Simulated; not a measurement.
# Na2S4Sb2, r2SCAN with spin-orbit coupling: a self-consistent calculation at fixed positions

Program: an electronic-structure code (development build), plane waves with its own PAW datasets. The cell is strained, with displaced atoms. It was generated, and needn't be a real material.

## Input

Lengths are in Å, energies in eV and positions fractional. Keys for the starting density, mixing and convergence are left out.

```yaml
crystal:
  lattice:
    - [5.724427, 0.172386, 0.032385]
    - [0.165304, 6.09667, -0.095396]
    - [-2.721197, -3.025879, 5.951317]
  atoms:
    - { symbol: Na, position: [0.349192, 0.643429, 0.736723] }
    - { symbol: Na, position: [0.627886, 0.366903, 0.263929] }
    - { symbol: S, position: [0.307386, 0.133309, 0.73705] }
    - { symbol: S, position: [0.682215, 0.870416, 0.260877] }
    - { symbol: Sb, position: [0.093819, 0.887486, 0.241936] }
    - { symbol: Sb, position: [0.904892, 0.105001, 0.759472] }
    - { symbol: S, position: [0.124555, 0.314152, 0.235962] }
    - { symbol: S, position: [0.860718, 0.698068, 0.758632] }
kpoints:
  mp_grid: { grid: [4, 4, 3], shift: [0.0, 0.0, 0.0] }
magnetization:
  noncollinear: true
  spin_orbit: true
scf:
  occupations: { method: fermi_dirac, width: 0.1384 }
hamiltonian:
  pseudopotentials: { kind: paw_fr }
  xc: r2scan
basis:
  ecutwfc: 500
```

## Result

- Free energy: -19581.8488 eV per cell, -2447.7311 eV per atom (its zero depends on the PAW datasets)
- Energy extrapolated to zero smearing: -19581.8460 eV per cell
- Valence electrons: 72
- k-points at the start of the run: 26
- Spin: spinor wavefunctions, with every site's spin moment under 0.01 μB

Electrons near each atom are the smooth valence density's integral over a sphere (radii in Å: Na 1.40, S 1.32, Sb 1.40). The spheres may overlap, only waves up to 11 Å⁻¹ are summed, and the values aren't ionic charges.

| Atom | Electrons |
|---|---|
| Na 1 | 8.21 |
| Na 2 | 8.21 |
| S 3 | 5.32 |
| S 4 | 5.30 |
| Sb 5 | 12.87 |
| Sb 6 | 12.95 |
| S 7 | 5.24 |
| S 8 | 5.28 |

Long-wave Fourier components of the smooth valence density, as the integral over the cell of the density times exp(-iG·r), in electrons:

| h k l | d, Å | Re | Im |
|---|---|---|---|
| 0 0 1 | 5.919 | -0.02 | 0.01 |
| 0 1 0 | 5.418 | 11.8 | 0.81 |
| 0 1 -1 | 5.413 | -0.29 | -1.15 |
| 1 0 0 | 5.235 | 12.7 | -0.44 |
| 1 0 -1 | 5.059 | 2.31 | -0.71 |
| 1 1 -1 | 4.290 | -1.71 | -0.14 |
| 1 -1 0 | 4.053 | 10.3 | 0.08 |
| 1 1 0 | 3.531 | 21.2 | 0.92 |
| 1 1 -2 | 3.419 | -20.4 | -1.43 |
| 1 -1 1 | 3.392 | -20.1 | -0.09 |
| 1 0 1 | 3.315 | 3.17 | 0.78 |
| 0 1 1 | 3.313 | 1.30 | 0.71 |
| 0 1 -2 | 3.310 | -9.36 | -0.82 |
| 1 -1 -1 | 3.298 | 21.0 | 0.64 |

This state isn't known to be the ground state.
